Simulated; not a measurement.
# KYb2F7, PBE: a self-consistent calculation at fixed positions

Program: an electronic-structure code (development build), plane waves with its own PAW datasets. The cell matches entry 1008916 of the Crystallography Open Database, at 0.980 times its volume per atom.

## Input

Lengths are in Å, energies in eV and positions fractional. Keys for the starting density, mixing and convergence are left out.

```yaml
crystal:
  lattice:
    - [6.48326142, 0.0, 0.0]
    - [0.0, 4.18809948, 0.0]
    - [-2.79556882, 0.0, 5.74703187]
  atoms:
    - { symbol: K, position: [0.5, 0.5, 0.0] }
    - { symbol: Yb, position: [0.1922, 0.0, 0.3088] }
    - { symbol: Yb, position: [0.8078, 0.0, 0.6912] }
    - { symbol: F, position: [0.543, 0.0, 0.329] }
    - { symbol: F, position: [0.457, 0.0, 0.671] }
    - { symbol: F, position: [0.1674, 0.0, 0.9546] }
    - { symbol: F, position: [0.8326, 0.0, 0.0454] }
    - { symbol: F, position: [0.2112, 0.5, 0.2932] }
    - { symbol: F, position: [0.7888, 0.5, 0.7068] }
    - { symbol: F, position: [0.0, 0.8928, 0.5] }
kpoints:
  mp_grid: { grid: [3, 4, 3], shift: [0.0, 0.0, 0.0] }
magnetization:
  spin_polarized: true
scf:
  occupations: { method: fermi_dirac, width: 0.0994 }
hamiltonian:
  pseudopotentials: { kind: paw }
  xc: pbe
basis:
  ecutwfc: 420
```

## Result

- Free energy: -34801.6788 eV per cell, -3480.1679 eV per atom (its zero depends on the PAW datasets)
- Energy extrapolated to zero smearing: -34801.5094 eV per cell
- Valence electrons: 106
- k-points at the start of the run: 15
- Spin: collinear
- Total spin moment of the cell: about 2.0 μB

Electrons near each atom are the smooth valence density's integral over a sphere (radii in Å: K 1.40, Yb 1.40, F 0.96). The spheres may overlap, only waves up to 11 Å⁻¹ are summed, and the values aren't ionic charges. The spin moments are the program's own, from other spheres that don't overlap.

| Atom | Electrons | Spin moment, μB |
|---|---|---|
| K 1 | 7.79 | 0.00 |
| Yb 2 | 22.22 | 0.93 |
| Yb 3 | 22.22 | 0.93 |
| F 4 | 6.74 | 0.02 |
| F 5 | 6.74 | 0.02 |
| F 6 | 6.75 | 0.02 |
| F 7 | 6.75 | 0.02 |
| F 8 | 6.77 | 0.02 |
| F 9 | 6.77 | 0.02 |
| F 10 | 6.76 | 0.02 |

Long-wave Fourier components of the smooth valence density, as the integral over the cell of the density times exp(-iG·r), in electrons:

| h k l | d, Å | Re | Im |
|---|---|---|---|
| 1 0 0 | 5.830 | 11.1 | 0.00 |
| 0 0 1 | 5.747 | -11.5 | 0.00 |
| 1 0 -1 | 5.457 | 34.4 | 0.00 |
| 0 1 0 | 4.188 | 49.3 | 3.97 |
| 1 0 1 | 3.414 | -41.4 | 0.00 |
| 1 1 0 | 3.401 | 14.2 | 3.70 |
| 1 -1 0 | 3.401 | 14.2 | -3.70 |
| 0 1 1 | 3.385 | -13.9 | -3.69 |
| 0 1 -1 | 3.385 | -13.9 | -3.69 |
| 1 1 -1 | 3.322 | 21.7 | -3.68 |
| 1 -1 -1 | 3.322 | 21.7 | 3.68 |
| 2 0 -1 | 3.232 | 29.8 | 0.00 |
| 1 0 -2 | 3.189 | -29.8 | 0.00 |
| 2 0 0 | 2.915 | -19.3 | 0.00 |

This state isn't known to be the ground state.
